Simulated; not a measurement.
# FeZrF6, r2SCAN +U with spin-orbit coupling: a self-consistent calculation at fixed positions

Program: an electronic-structure code (development build), plane waves with its own PAW datasets. The cell is a known structure type with other elements put in, at an estimated volume. It was generated, and needn't be a real material.

## Input

Lengths are in Å, energies in eV and positions fractional. Keys for the starting density, mixing and convergence are left out.

```yaml
crystal:
  lattice:
    - [0.0, 3.975554, 3.975554]
    - [3.975554, 0.0, 3.975554]
    - [3.975554, 3.975554, 0.0]
  atoms:
    - { symbol: Fe, position: [0.0, 0.0, 0.0], spin: 4, spin_axis: [0.0, 0.70711, 0.70711] }
    - { symbol: Zr, position: [0.5, 0.5, 0.5] }
    - { symbol: F, position: [0.748, 0.252, 0.252] }
    - { symbol: F, position: [0.252, 0.748, 0.252] }
    - { symbol: F, position: [0.252, 0.748, 0.748] }
    - { symbol: F, position: [0.748, 0.252, 0.748] }
    - { symbol: F, position: [0.252, 0.252, 0.748] }
    - { symbol: F, position: [0.748, 0.748, 0.252] }
kpoints:
  mp_grid: { grid: [4, 4, 4], shift: [0.0, 0.0, 0.0] }
magnetization:
  noncollinear: true
  spin_orbit: true
scf:
  occupations: { method: fermi_dirac }
hamiltonian:
  pseudopotentials: { kind: paw_fr }
  xc: r2scan
  hubbard:
    projectors: all-electron-ortho-atomic
    sites: [{ species: Fe, l: d, u_eff: 1.04 }]
basis:
  ecutwfc: 500
```

## Result

- Free energy: -13542.3159 eV per cell, -1692.7895 eV per atom (its zero depends on the PAW datasets)
- Energy extrapolated to zero smearing: -13542.3158 eV per cell
- Valence electrons: 70
- k-points at the start of the run: 18
- Spin: spinor wavefunctions
- Total spin moment of the cell: about (0.0, 2.8, 2.8) μB

Electrons near each atom are the smooth valence density's integral over a sphere (radii in Å: Fe 1.40, Zr 1.40, F 0.96). The spheres may overlap, only waves up to 11 Å⁻¹ are summed, and the values aren't ionic charges. The spin moments are the program's own, under a smooth weight round each atom that overlaps its neighbours', so an atom can show some of a neighbour's spin and they needn't add up to the total.

| Atom | Electrons | Spin moment (x, y, z), μB |
|---|---|---|
| Fe 1 | 15.62 | 0.00, 2.51, 2.51 |
| Zr 2 | 10.71 | 0.00, 0.02, 0.02 |
| F 3 | 6.81 | 0.00, 0.11, 0.11 |
| F 4 | 6.81 | 0.00, 0.12, 0.12 |
| F 5 | 6.81 | 0.00, 0.11, 0.11 |
| F 6 | 6.81 | 0.00, 0.12, 0.12 |
| F 7 | 6.81 | 0.00, 0.12, 0.12 |
| F 8 | 6.81 | 0.00, 0.12, 0.12 |

Eigenvalues of the Hubbard occupation matrices (spin and orbital together):

- Fe 1 3d: 0.03 0.03 0.08 0.09 0.98 0.99 0.99 1.00 1.00 1.00

Long-wave Fourier components of the smooth valence density, as its integral over the cell times exp(-iG·r), in electrons:

| h k l | d, Å | Re | Im |
|---|---|---|---|
| 1 1 1 | 4.591 | 4.69 | 0.00 |
| 0 0 1 | 4.591 | 4.65 | 0.00 |
| 0 1 0 | 4.591 | 4.65 | 0.00 |
| 1 0 0 | 4.591 | 4.69 | 0.00 |
| 0 1 1 | 3.976 | 32.4 | 0.00 |
| 1 0 1 | 3.976 | 32.5 | 0.00 |
| 1 1 0 | 3.976 | 32.5 | 0.00 |
| 1 2 1 | 2.811 | 5.63 | 0.00 |
| 2 1 1 | 2.811 | 5.78 | 0.00 |
| 0 1 -1 | 2.811 | 5.56 | 0.00 |
| 1 0 -1 | 2.811 | 5.63 | 0.00 |
| 1 1 2 | 2.811 | 5.63 | 0.00 |
| 1 -1 0 | 2.811 | 5.63 | 0.00 |
| 0 2 1 | 2.397 | 5.55 | 0.00 |

This state isn't known to be the ground state.
